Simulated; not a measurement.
# CsTm, revPBE: a self-consistent calculation at fixed positions

Program: an electronic-structure code (development build), plane waves with its own PAW datasets. The cell is a known structure type with other elements put in, at an estimated volume. It was generated, and needn't be a real material.

## Input

Lengths are in Å, energies in eV and positions fractional. Keys for the starting density, mixing and convergence are left out.

```yaml
crystal:
  lattice:
    - [0.0, 3.3666738, 3.3666738]
    - [3.3666738, 0.0, 3.3666738]
    - [3.3666738, 3.3666738, 0.0]
  atoms:
    - { symbol: Cs, position: [0.0, 0.0, 0.0] }
    - { symbol: Tm, position: [0.5, 0.5, 0.5] }
kpoints:
  mp_grid: { grid: [5, 5, 5], shift: [0.0, 0.0, 0.0] }
magnetization:
  spin_polarized: false
scf:
  occupations: { method: fermi_dirac, width: 0.0182 }
  lower_state_search: "off"
hamiltonian:
  pseudopotentials: { kind: paw }
  xc: revpbe
basis:
  ecutwfc: 420
```

## Result

- Free energy: -18594.7977 eV per cell, -9297.3988 eV per atom (its zero depends on the PAW datasets)
- Energy extrapolated to zero smearing: -18594.7906 eV per cell
- Valence electrons: 32
- k-points at the start of the run: 10
- Spin: not polarised

Electrons near each atom are the smooth valence density's integral over a sphere (radii in Å: Cs 1.40, Tm 1.40). The spheres may overlap, only waves up to 11 Å⁻¹ are summed, and the values aren't ionic charges.

| Atom | Electrons |
|---|---|
| Cs 1 | 6.77 |
| Tm 2 | 20.89 |

Long-wave Fourier components of the smooth valence density, as its integral over the cell times exp(-iG·r), in electrons:

| h k l | d, Å | Re | Im |
|---|---|---|---|
| 0 0 1 | 3.888 | -13.4 | 0.00 |
| 0 1 0 | 3.888 | -13.4 | 0.00 |
| 1 0 0 | 3.888 | -13.4 | 0.00 |
| 1 1 1 | 3.888 | -13.4 | 0.00 |
| 0 1 1 | 3.367 | 20.3 | 0.00 |
| 1 0 1 | 3.367 | 20.3 | 0.00 |
| 1 1 0 | 3.367 | 20.3 | 0.00 |
| 0 1 -1 | 2.381 | 15.3 | 0.00 |
| 1 0 -1 | 2.381 | 15.3 | 0.00 |
| 1 1 2 | 2.381 | 15.3 | 0.00 |
| 1 2 1 | 2.381 | 15.3 | 0.00 |
| 1 -1 0 | 2.381 | 15.3 | 0.00 |
| 2 1 1 | 2.381 | 15.3 | 0.00 |
| 1 1 -1 | 2.030 | -11.3 | 0.00 |

This state isn't known to be the ground state.
